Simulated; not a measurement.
# Ce2Pt2Si4, PBE: a self-consistent calculation at fixed positions

Program: an electronic-structure code (development build), plane waves with its own PAW datasets. The cell matches entry 1527722 of the Crystallography Open Database, at 1.037 times its volume per atom.

## Input

Lengths are in Å, energies in eV and positions fractional. Keys for the starting density, mixing and convergence are left out.

```yaml
crystal:
  lattice:
    - [2.17030495, 8.46155742, 0.0]
    - [2.17030495, -8.46155742, 0.0]
    - [0.0, 0.0, -4.28999645]
  atoms:
    - { symbol: Ce, position: [0.107, 0.893, 0.75], spin: 1.0 }
    - { symbol: Ce, position: [0.893, 0.107, 0.25], spin: -1.0 }
    - { symbol: Pt, position: [0.316, 0.684, 0.75] }
    - { symbol: Pt, position: [0.684, 0.316, 0.25] }
    - { symbol: Si, position: [0.749, 0.251, 0.75] }
    - { symbol: Si, position: [0.251, 0.749, 0.25] }
    - { symbol: Si, position: [0.457, 0.543, 0.75] }
    - { symbol: Si, position: [0.543, 0.457, 0.25] }
kpoints:
  mp_grid: { grid: [4, 4, 4], shift: [0.0, 0.0, 0.5] }
magnetization:
  spin_polarized: true
scf:
  occupations: { method: fermi_dirac }
hamiltonian:
  pseudopotentials: { kind: paw }
  xc: pbe
basis:
  ecutwfc: 420
```

## Result

- Free energy: -40748.2214 eV per cell, -5093.5277 eV per atom (its zero depends on the PAW datasets)
- Energy extrapolated to zero smearing: -40748.0244 eV per cell
- Valence electrons: 76
- k-points at the start of the run: 14
- Spin: collinear
- Total spin moment of the cell: about 0.0 μB

Electrons near each atom are the smooth valence density's integral over a sphere (radii in Å: Ce 1.40, Pt 1.40, Si 1.40). The spheres may overlap, only waves up to 11 Å⁻¹ are summed, and the values aren't ionic charges. The spin moments are the program's own, from other spheres that don't overlap.

| Atom | Electrons | Spin moment, μB |
|---|---|---|
| Ce 1 | 9.29 | 0.58 |
| Ce 2 | 9.29 | -0.58 |
| Pt 3 | 17.37 | 0.00 |
| Pt 4 | 17.37 | 0.00 |
| Si 5 | 3.77 | 0.00 |
| Si 6 | 3.77 | 0.00 |
| Si 7 | 3.37 | 0.00 |
| Si 8 | 3.37 | 0.00 |

Long-wave Fourier components of the smooth valence density, as its integral over the cell times exp(-iG·r), in electrons:

| h k l | d, Å | Re | Im |
|---|---|---|---|
| 1 -1 0 | 8.462 | -18.9 | 0.00 |
| 2 -2 0 | 4.231 | -9.07 | 0.00 |
| 0 1 0 | 4.205 | -4.05 | 0.00 |
| 1 0 0 | 4.205 | -4.05 | 0.00 |
| 1 -1 1 | 3.826 | -8.67 | 0.00 |
| 1 -1 -1 | 3.826 | 8.67 | 0.00 |
| 1 -2 0 | 3.440 | 16.2 | 0.00 |
| 2 -1 0 | 3.440 | 16.2 | 0.00 |
| 2 -2 1 | 3.012 | 23.6 | 0.00 |
| 2 -2 -1 | 3.012 | -23.6 | 0.00 |
| 0 1 1 | 3.003 | -23.9 | 0.00 |
| 0 1 -1 | 3.003 | 23.9 | 0.00 |
| 1 0 1 | 3.003 | 23.9 | 0.00 |
| 1 0 -1 | 3.003 | -23.9 | 0.00 |

This state isn't known to be the ground state. An open f shell has many self-consistent states, and a run often ends in a higher one.
